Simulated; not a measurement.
# Bi2Mg2Co, RPBE: a self-consistent calculation at fixed positions

Program: an electronic-structure code (development build), plane waves with its own PAW datasets. The cell is a known structure type with other elements put in, then strained and with its atoms displaced. It was generated, and needn't be a real material.

## Input

Lengths are in Å, energies in eV and positions fractional. Keys for the starting density, mixing and convergence are left out.

```yaml
crystal:
  lattice:
    - [2.262268, 3.972496, 0.029335]
    - [-2.244766, 3.962391, -0.010004]
    - [0.066537, 0.018877, 7.549423]
  atoms:
    - { symbol: Bi, position: [0.31137, 0.337898, 0.264115] }
    - { symbol: Bi, position: [0.632163, 0.634464, 0.739914] }
    - { symbol: Mg, position: [0.327585, 0.320734, 0.625502] }
    - { symbol: Mg, position: [0.66438, 0.707066, 0.383166] }
    - { symbol: Co, position: [0.029612, 0.99525, 0.009026] }
kpoints:
  mp_grid: { grid: [5, 5, 3], shift: [0.5, 0.0, 0.0] }
magnetization:
  spin_polarized: false
scf:
  occupations: { method: fermi_dirac, width: 0.0518 }
  lower_state_search: "off"
hamiltonian:
  pseudopotentials: { kind: paw }
  xc: rpbe
basis:
  ecutwfc: 420
```

## Result

- Free energy: -33804.9772 eV per cell, -6760.9954 eV per atom (its zero depends on the PAW datasets)
- Energy extrapolated to zero smearing: -33804.9441 eV per cell
- Valence electrons: 67
- k-points at the start of the run: 38
- Spin: not polarised

Electrons near each atom are the smooth valence density's integral over a sphere (radii in Å: Bi 1.40, Mg 1.40, Co 1.39). The spheres may overlap, only waves up to 11 Å⁻¹ are summed, and the values aren't ionic charges.

| Atom | Electrons |
|---|---|
| Bi 1 | 13.03 |
| Bi 2 | 13.03 |
| Mg 3 | 9.09 |
| Mg 4 | 9.10 |
| Co 5 | 15.84 |

Long-wave Fourier components of the smooth valence density, as its integral over the cell times exp(-iG·r), in electrons:

| h k l | d, Å | Re | Im |
|---|---|---|---|
| 0 0 1 | 7.548 | 0.68 | -0.52 |
| 1 1 0 | 3.967 | -3.33 | -3.50 |
| 1 0 0 | 3.926 | -4.52 | -4.72 |
| 0 1 0 | 3.911 | -3.40 | -0.15 |
| 0 0 2 | 3.774 | -4.79 | -1.14 |
| 1 1 1 | 3.519 | 29.4 | 1.63 |
| 1 0 1 | 3.509 | 12.9 | -5.76 |
| 1 1 -1 | 3.505 | 12.4 | -6.47 |
| 0 1 -1 | 3.491 | 23.0 | 3.09 |
| 1 0 -1 | 3.458 | 25.4 | 1.12 |
| 0 1 1 | 3.455 | 13.1 | -2.93 |
| 1 0 2 | 2.745 | 8.54 | -1.78 |
| 1 1 2 | 2.741 | 24.2 | -3.73 |
| 0 1 -2 | 2.733 | 30.7 | 2.00 |

This state isn't known to be the ground state.
